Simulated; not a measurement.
# O2NiNa, a composed functional: a self-consistent calculation at fixed positions

Program: an electronic-structure code (development build), plane waves with its own PAW datasets. The cell is strained, with displaced atoms. It was generated, and needn't be a real material.

## Input

Lengths are in Å, energies in eV and positions fractional. Keys for the starting density, mixing and convergence are left out.

```yaml
crystal:
  lattice:
    - [0.052447, 2.938645, -0.009907]
    - [2.725848, -1.420451, -0.042533]
    - [-0.610928, 1.474488, -5.504502]
  atoms:
    - { symbol: O, position: [0.335678, 0.79913, 0.203278] }
    - { symbol: O, position: [0.681629, 0.261365, 0.797803] }
    - { symbol: Ni, position: [0.966115, 0.048853, 0.995206], spin: 2.0 }
    - { symbol: Na, position: [0.5358, 0.556645, 0.493957] }
kpoints:
  mp_grid: { grid: [7, 7, 3], shift: [0, 0, 0] }
magnetization:
  spin_polarized: true
scf:
  occupations: { method: fermi_dirac }
hamiltonian:
  pseudopotentials: { kind: paw }
  xc:
    exchange: pbe
    correlation: pbe
    exx: { coeff: 0.243, omega: 0.185 }
basis:
  ecutwfc: 420
```

## Result

- Free energy: -8458.3563 eV per cell, -2114.5891 eV per atom (its zero depends on the PAW datasets)
- Energy extrapolated to zero smearing: -8458.3563 eV per cell
- Valence electrons: 39
- k-points at the start of the run: 74
- Spin: collinear
- Total spin moment of the cell: about 1.0 μB

Electrons near each atom are the smooth valence density's integral over a sphere (radii in Å: O 0.95, Ni 1.38, Na 1.40). The spheres may overlap, only waves up to 11 Å⁻¹ are summed, and the values aren't ionic charges. The spin moments are the program's own, from other spheres that don't overlap.

| Atom | Electrons | Spin moment, μB |
|---|---|---|
| O 1 | 5.64 | -0.03 |
| O 2 | 5.64 | 0.00 |
| Ni 3 | 17.84 | 0.98 |
| Na 4 | 8.47 | 0.00 |

Long-wave Fourier components of the smooth valence density, as its integral over the cell times exp(-iG·r), in electrons:

| h k l | d, Å | Re | Im |
|---|---|---|---|
| 0 0 1 | 5.510 | 11.5 | 0.17 |
| 0 0 2 | 2.755 | 12.1 | 1.31 |
| 0 1 0 | 2.738 | 7.15 | -1.80 |
| 1 0 0 | 2.581 | 2.25 | 4.21 |
| 0 1 -1 | 2.554 | 10.2 | -5.11 |
| 1 0 1 | 2.533 | 10.2 | 2.27 |
| 1 -1 1 | 2.513 | 4.86 | 5.39 |
| 1 -1 0 | 2.458 | 9.38 | 5.82 |
| 0 1 1 | 2.361 | 24.0 | -6.46 |
| 1 0 -1 | 2.181 | 21.3 | 0.28 |
| 1 -1 2 | 2.147 | 21.1 | 8.03 |
| 1 0 2 | 2.096 | 4.31 | 3.79 |
| 1 -1 -1 | 2.047 | 0.23 | 4.00 |
| 0 1 -2 | 2.045 | 1.04 | -0.84 |

This state isn't known to be the ground state.
